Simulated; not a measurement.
# Mg2Ge2O6, r2SCAN: a self-consistent calculation at fixed positions

Program: an electronic-structure code (development build), plane waves with its own PAW datasets. The cell is strained, with displaced atoms. It was generated, and needn't be a real material.

## Input

Lengths are in Å, energies in eV and positions fractional. Keys for the starting density, mixing and convergence are left out.

```yaml
crystal:
  lattice:
    - [2.540535, 4.36718, 0.028475]
    - [-2.505333, 4.346856, 0.017642]
    - [-2.507016, 1.466877, 4.566026]
  atoms:
    - { symbol: Mg, position: [0.345302, 0.295615, 0.070509] }
    - { symbol: Mg, position: [0.64136, 0.727137, 0.915029] }
    - { symbol: Ge, position: [0.159466, 0.689154, 0.465928] }
    - { symbol: Ge, position: [0.836842, 0.310339, 0.540259] }
    - { symbol: O, position: [0.55997, 0.227103, 0.730178] }
    - { symbol: O, position: [0.204227, 0.835845, 0.724112] }
    - { symbol: O, position: [0.975001, 0.467721, 0.729858] }
    - { symbol: O, position: [0.441589, 0.780573, 0.263382] }
    - { symbol: O, position: [0.774219, 0.186964, 0.273811] }
    - { symbol: O, position: [0.06019, 0.512817, 0.267559] }
kpoints:
  mp_grid: { grid: [4, 5, 4], shift: [0.5, 0.0, 0.5] }
magnetization:
  spin_polarized: false
scf:
  occupations: { method: fermi_dirac }
  lower_state_search: "off"
hamiltonian:
  pseudopotentials: { kind: paw }
  xc: r2scan
basis:
  ecutwfc: 500
```

## Result

- Free energy: -15877.5813 eV per cell, -1587.7581 eV per atom (its zero depends on the PAW datasets)
- Energy extrapolated to zero smearing: -15877.5813 eV per cell
- Valence electrons: 84
- k-points at the start of the run: 40
- Spin: not polarised

Electrons near each atom are the smooth valence density's integral over a sphere (radii in Å: Mg 1.40, Ge 1.40, O 0.95). The spheres may overlap, only waves up to 11 Å⁻¹ are summed, and the values aren't ionic charges.

| Atom | Electrons |
|---|---|
| Mg 1 | 9.57 |
| Mg 2 | 9.34 |
| Ge 3 | 14.29 |
| Ge 4 | 14.44 |
| O 5 | 5.86 |
| O 6 | 5.84 |
| O 7 | 5.85 |
| O 8 | 5.82 |
| O 9 | 5.81 |
| O 10 | 5.82 |

Long-wave Fourier components of the smooth valence density, as the integral over the cell of the density times exp(-iG·r), in electrons:

| h k l | d, Å | Re | Im |
|---|---|---|---|
| 0 0 1 | 4.564 | -11.6 | 0.97 |
| 1 0 0 | 4.184 | 4.64 | -1.22 |
| 0 1 1 | 4.149 | 5.12 | 0.87 |
| 1 1 0 | 4.139 | 5.17 | 0.88 |
| 1 1 1 | 3.693 | -15.6 | -0.10 |
| 1 0 -1 | 3.675 | -12.9 | -1.11 |
| 0 1 0 | 3.670 | -14.7 | -0.77 |
| 1 0 1 | 2.709 | -22.5 | -0.10 |
| 0 1 2 | 2.692 | -22.5 | 0.90 |
| 1 1 -1 | 2.678 | -23.8 | 0.28 |
| 2 1 0 | 2.526 | 19.5 | 1.72 |
| 1 -1 -1 | 2.523 | 19.7 | 0.90 |
| 1 2 1 | 2.509 | 17.9 | -0.41 |
| 1 1 2 | 2.329 | 4.55 | -0.15 |

This state isn't known to be the ground state.
